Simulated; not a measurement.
# NiSnF6, r2SCAN +U with spin-orbit coupling: a self-consistent calculation at fixed positions

Program: an electronic-structure code (development build), plane waves with its own PAW datasets. The cell is strained, with displaced atoms. It was generated, and needn't be a real material.

## Input

Lengths are in Å, energies in eV and positions fractional. Keys for the starting density, mixing and convergence are left out.

```yaml
crystal:
  lattice:
    - [2.535095, 4.249511, 0.026187]
    - [-2.595928, 4.284632, 0.025539]
    - [-2.575074, 1.466508, 4.725708]
  atoms:
    - { symbol: Ni, position: [0.485931, 0.005405, 0.502591], spin: 2, spin_axis: [0.51232, 0.85878, 0.00529] }
    - { symbol: Sn, position: [0.998013, 0.990766, 0.004347] }
    - { symbol: F, position: [0.424833, 0.555445, 0.259259] }
    - { symbol: F, position: [0.023449, 0.166859, 0.255745] }
    - { symbol: F, position: [0.809037, 0.771333, 0.250651] }
    - { symbol: F, position: [0.578417, 0.444095, 0.74673] }
    - { symbol: F, position: [0.98071, 0.826683, 0.745932] }
    - { symbol: F, position: [0.188248, 0.238102, 0.748561] }
kpoints:
  mp_grid: { grid: [4, 5, 4], shift: [0.0, 0.5, 0.0] }
magnetization:
  noncollinear: true
  spin_orbit: true
scf:
  occupations: { method: fermi_dirac }
hamiltonian:
  pseudopotentials: { kind: paw_fr }
  xc: r2scan
  hubbard:
    projectors: all-electron-ortho-atomic
    sites: [{ species: Ni, l: d, u_eff: 4.39 }]
basis:
  ecutwfc: 500
```

## Result

- Free energy: -16730.8908 eV per cell, -2091.3613 eV per atom (its zero depends on the PAW datasets)
- Energy extrapolated to zero smearing: -16730.8908 eV per cell
- Valence electrons: 74
- k-points at the start of the run: 80
- Spin: spinor wavefunctions
- Total spin moment of the cell: about (1.0, 1.7, 0.0) μB

Electrons near each atom are the smooth valence density's integral over a sphere (radii in Å: Ni 1.38, Sn 1.40, F 0.96). The spheres may overlap, only waves up to 11 Å⁻¹ are summed, and the values aren't ionic charges. The spin moments are the program's own, under a smooth weight round each atom that overlaps its neighbours', so an atom can show some of a neighbour's spin and they needn't add up to the total.

| Atom | Electrons | Spin moment (x, y, z), μB |
|---|---|---|
| Ni 1 | 16.42 | 0.93, 1.57, 0.01 |
| Sn 2 | 12.93 | 0.00, 0.00, 0.00 |
| F 3 | 6.73 | 0.02, 0.03, 0.00 |
| F 4 | 6.73 | 0.02, 0.03, 0.00 |
| F 5 | 6.78 | 0.01, 0.02, 0.00 |
| F 6 | 6.73 | 0.02, 0.03, 0.00 |
| F 7 | 6.73 | 0.01, 0.02, 0.00 |
| F 8 | 6.74 | 0.02, 0.03, 0.00 |

Eigenvalues of the Hubbard occupation matrices (spin and orbital together):

- Ni 1 3d: 0.05 0.06 1.00 1.00 1.00 1.00 1.00 1.00 1.00 1.00

Long-wave Fourier components of the smooth valence density, as the integral over the cell of the density times exp(-iG·r), in electrons:

| h k l | d, Å | Re | Im |
|---|---|---|---|
| 0 0 1 | 4.717 | -5.90 | -0.01 |
| 0 1 1 | 4.230 | 1.05 | 0.47 |
| 1 0 0 | 4.183 | 1.00 | -1.21 |
| 1 1 0 | 4.072 | 0.76 | 0.02 |
| 0 1 0 | 3.742 | 19.3 | 0.10 |
| 1 0 -1 | 3.708 | 19.5 | 1.85 |
| 1 1 1 | 3.673 | 18.9 | 0.79 |
| 0 1 2 | 2.771 | 24.1 | -1.19 |
| 1 0 1 | 2.758 | 23.7 | 1.08 |
| 1 1 -1 | 2.708 | 22.9 | 1.83 |
| 1 -1 -1 | 2.565 | 6.07 | 1.85 |
| 1 2 1 | 2.502 | 6.10 | 0.92 |
| 2 1 0 | 2.473 | 5.67 | 2.52 |
| 0 1 -1 | 2.378 | -9.52 | 1.23 |

This state isn't known to be the ground state.
